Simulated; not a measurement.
# Pb4Se4Pd6, PBE: a self-consistent calculation at fixed positions

Program: an electronic-structure code (development build), plane waves with its own PAW datasets. The cell is a known structure type with other elements put in, at an estimated volume. It was generated, and needn't be a real material.

## Input

Lengths are in Å, energies in eV and positions fractional. Keys for the starting density, mixing and convergence are left out.

```yaml
crystal:
  lattice:
    - [8.425471, 0.0, 0.0]
    - [0.0, 5.818269, 0.0]
    - [0.0, 0.0, 6.189816]
  atoms:
    - { symbol: Pb, position: [0.25, 0.75, 0.8069] }
    - { symbol: Pb, position: [0.75, 0.25, 0.1931] }
    - { symbol: Pb, position: [0.25, 0.25, 0.2571] }
    - { symbol: Pb, position: [0.75, 0.75, 0.7429] }
    - { symbol: Se, position: [0.9558, 0.25, 0.6656] }
    - { symbol: Se, position: [0.5442, 0.25, 0.6656] }
    - { symbol: Se, position: [0.4558, 0.75, 0.3344] }
    - { symbol: Se, position: [0.0442, 0.75, 0.3344] }
    - { symbol: Pd, position: [0.25, 0.25, 0.7826] }
    - { symbol: Pd, position: [0.75, 0.75, 0.2174] }
    - { symbol: Pd, position: [0.0, 0.0, 0.0] }
    - { symbol: Pd, position: [0.5, 0.5, 0.0] }
    - { symbol: Pd, position: [0.5, 0.0, 0.0] }
    - { symbol: Pd, position: [0.0, 0.5, 0.0] }
kpoints:
  mp_grid: { grid: [2, 3, 3], shift: [0.0, 0.0, 0.0] }
magnetization:
  spin_polarized: false
scf:
  occupations: { method: fermi_dirac, width: 0.0191 }
  lower_state_search: "off"
hamiltonian:
  pseudopotentials: { kind: paw }
  xc: pbe
basis:
  ecutwfc: 420
```

## Result

- Free energy: -111344.4695 eV per cell, -7953.1764 eV per atom (its zero depends on the PAW datasets)
- Energy extrapolated to zero smearing: -111344.4661 eV per cell
- Valence electrons: 228
- k-points at the start of the run: 8
- Spin: not polarised

Electrons near each atom are the smooth valence density's integral over a sphere (radii in Å: Pb 1.40, Se 1.40, Pd 1.40). The spheres may overlap, only waves up to 11 Å⁻¹ are summed, and the values aren't ionic charges.

| Atom | Electrons |
|---|---|
| Pb 1 | 12.01 |
| Pb 2 | 12.01 |
| Pb 3 | 11.90 |
| Pb 4 | 11.90 |
| Se 5 | 14.95 |
| Se 6 | 14.95 |
| Se 7 | 14.95 |
| Se 8 | 14.95 |
| Pd 9 | 17.33 |
| Pd 10 | 17.33 |
| Pd 11 | 17.38 |
| Pd 12 | 17.38 |
| Pd 13 | 17.38 |
| Pd 14 | 17.38 |

Long-wave Fourier components of the smooth valence density, as its integral over the cell times exp(-iG·r), in electrons:

| h k l | d, Å | Re | Im |
|---|---|---|---|
| 0 0 1 | 6.190 | 49.0 | 0.00 |
| 1 0 1 | 4.988 | 15.5 | 0.00 |
| 1 0 -1 | 4.988 | -15.5 | 0.00 |
| 1 1 0 | 4.788 | -15.3 | 0.00 |
| 1 -1 0 | 4.788 | 15.3 | 0.00 |
| 0 1 1 | 4.239 | 34.5 | 0.00 |
| 0 1 -1 | 4.239 | -34.5 | 0.00 |
| 2 0 0 | 4.213 | 33.2 | 0.00 |
| 1 1 1 | 3.787 | -5.14 | 0.00 |
| 1 1 -1 | 3.787 | -5.14 | 0.00 |
| 1 -1 1 | 3.787 | 5.14 | 0.00 |
| 1 -1 -1 | 3.787 | 5.14 | 0.00 |
| 2 0 1 | 3.483 | 20.8 | 0.00 |
| 2 0 -1 | 3.483 | 20.8 | 0.00 |

This state isn't known to be the ground state.
